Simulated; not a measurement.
# MnSc, a composed functional: a self-consistent calculation at fixed positions

Program: an electronic-structure code (development build), plane waves with its own PAW datasets. The cell is a known structure type with other elements put in, then strained and with its atoms displaced. It was generated, and needn't be a real material.

## Input

Lengths are in Å, energies in eV and positions fractional. Keys for the starting density, mixing and convergence are left out.

```yaml
crystal:
  lattice:
    - [0.039764, 2.58869, 2.550265]
    - [2.534486, 0.015561, 2.574468]
    - [2.506816, 2.585222, 0.043231]
  atoms:
    - { symbol: Mn, position: [0.513536, 0.461555, 0.504503] }
    - { symbol: Sc, position: [0.009527, 0.998271, 0.991302] }
kpoints:
  mp_grid: { grid: [4, 4, 4], shift: [0, 0, 0] }
magnetization:
  spin_polarized: false
scf:
  occupations: { method: fermi_dirac, width: 0.0499 }
hamiltonian:
  pseudopotentials: { kind: paw }
  xc: { exchange: pbe, correlation: pbe, exx: { coeff: 0.253 } }
basis:
  ecutwfc: 420
```

## Result

The hybrid ran on the mesh above. Its free energy and density were then corrected to a 6×6×6 mesh, by adding the change that a PBE run showed between the two meshes.

- Free energy: -6030.4644 eV per cell, -3015.2322 eV per atom (its zero depends on the PAW datasets)
- Valence electrons: 26
- k-points at the start of the run: 36
- Spin: not polarised

Electrons near each atom are the smooth valence density's integral over a sphere (radii in Å: Mn 1.40, Sc 1.40). The spheres may overlap, only waves up to 11 Å⁻¹ are summed, and the values aren't ionic charges.

| Atom | Electrons |
|---|---|
| Mn 1 | 14.62 |
| Sc 2 | 9.92 |

Long-wave Fourier components of the smooth valence density, as its integral over the cell times exp(-iG·r), in electrons:

| h k l | d, Å | Re | Im |
|---|---|---|---|
| 1 1 1 | 2.971 | -3.99 | -1.30 |
| 0 1 0 | 2.947 | -3.79 | -2.41 |
| 1 0 0 | 2.908 | -4.05 | 0.50 |
| 0 0 1 | 2.903 | -4.09 | 0.63 |
| 1 0 1 | 2.579 | 14.8 | -1.09 |
| 1 1 0 | 2.540 | 14.5 | 1.19 |
| 0 1 1 | 2.500 | 14.2 | 2.29 |
| 2 1 1 | 1.816 | 10.3 | 0.10 |
| 1 2 1 | 1.806 | 9.72 | 2.48 |
| 0 1 -1 | 1.803 | 10.0 | 1.65 |
| 1 1 2 | 1.799 | 10.1 | 0.88 |
| 1 -1 0 | 1.791 | 9.78 | -2.39 |
| 1 0 -1 | 1.758 | 9.85 | -0.75 |
| 2 1 2 | 1.558 | -2.92 | -0.09 |

This state isn't known to be the ground state.
